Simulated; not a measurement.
# Tl2O9PbTa2, a composed functional: a self-consistent calculation at fixed positions

Program: an electronic-structure code (development build), plane waves with its own PAW datasets. The cell is a known structure type with other elements put in, at an estimated volume. It was generated, and needn't be a real material.

## Input

Lengths are in Å, energies in eV and positions fractional. Keys for the starting density, mixing and convergence are left out.

```yaml
crystal:
  lattice:
    - [-2.713488, 2.718923, 0.0]
    - [2.713488, 0.0, 12.613866]
    - [2.713488, 2.718923, 0.0]
  atoms:
    - { symbol: Tl, position: [0.202, 0.404, 0.798] }
    - { symbol: Tl, position: [0.798, 0.596, 0.202] }
    - { symbol: O, position: [0.25, 0.5, 0.25] }
    - { symbol: O, position: [0.5, 0.0, 0.5] }
    - { symbol: Pb, position: [0.0, 0.0, 0.0] }
    - { symbol: O, position: [0.088, 0.176, 0.412] }
    - { symbol: O, position: [0.412, 0.824, 0.088] }
    - { symbol: Ta, position: [0.412, 0.824, 0.588] }
    - { symbol: Ta, position: [0.588, 0.176, 0.412] }
    - { symbol: O, position: [0.324, 0.648, 0.676] }
    - { symbol: O, position: [0.676, 0.352, 0.324] }
    - { symbol: O, position: [0.912, 0.824, 0.588] }
    - { symbol: O, position: [0.588, 0.176, 0.912] }
    - { symbol: O, position: [0.75, 0.5, 0.75] }
kpoints:
  mp_grid: { grid: [5, 2, 5], shift: [0.5, 0.0, 0.5] }
magnetization:
  spin_polarized: false
scf:
  occupations: { method: fermi_dirac, width: 0.0777 }
  lower_state_search: "off"
hamiltonian:
  pseudopotentials: { kind: paw }
  xc: { exchange: r2scan, correlation: pbe }
basis:
  ecutwfc: 500
```

## Result

- Free energy: -59834.0453 eV per cell, -4273.8604 eV per atom (its zero depends on the PAW datasets)
- Energy extrapolated to zero smearing: -59834.0188 eV per cell
- Valence electrons: 120
- k-points at the start of the run: 18
- Spin: not polarised

Electrons near each atom are the smooth valence density's integral over a sphere (radii in Å: Tl 1.40, O 0.95, Pb 1.40, Ta 1.40). The spheres may overlap, only waves up to 11 Å⁻¹ are summed, and the values aren't ionic charges.

| Atom | Electrons |
|---|---|
| Tl 1 | 11.10 |
| Tl 2 | 11.10 |
| O 3 | 5.62 |
| O 4 | 5.70 |
| Pb 5 | 11.75 |
| O 6 | 5.88 |
| O 7 | 5.88 |
| Ta 8 | 11.87 |
| Ta 9 | 11.87 |
| O 10 | 5.49 |
| O 11 | 5.49 |
| O 12 | 5.88 |
| O 13 | 5.88 |
| O 14 | 5.62 |

Long-wave Fourier components of the smooth valence density, as its integral over the cell times exp(-iG·r), in electrons:

| h k l | d, Å | Re | Im |
|---|---|---|---|
| 0 1 0 | 12.614 | 1.39 | 0.00 |
| 0 2 0 | 6.307 | 6.94 | 0.00 |
| 0 3 0 | 4.205 | -19.0 | 0.00 |
| 0 0 1 | 3.797 | -9.20 | 0.00 |
| 0 1 1 | 3.797 | -9.20 | 0.00 |
| 1 0 0 | 3.797 | -9.20 | 0.00 |
| 1 -1 0 | 3.797 | -9.20 | 0.00 |
| 0 1 -1 | 3.494 | 2.14 | 0.00 |
| 0 2 1 | 3.494 | 2.14 | 0.00 |
| 1 1 0 | 3.494 | 2.14 | 0.00 |
| 1 -2 0 | 3.494 | 2.14 | 0.00 |
| 0 4 0 | 3.154 | -6.15 | 0.00 |
| 0 3 1 | 3.056 | 22.5 | 0.00 |
| 0 2 -1 | 3.056 | 22.5 | 0.00 |

This state isn't known to be the ground state.
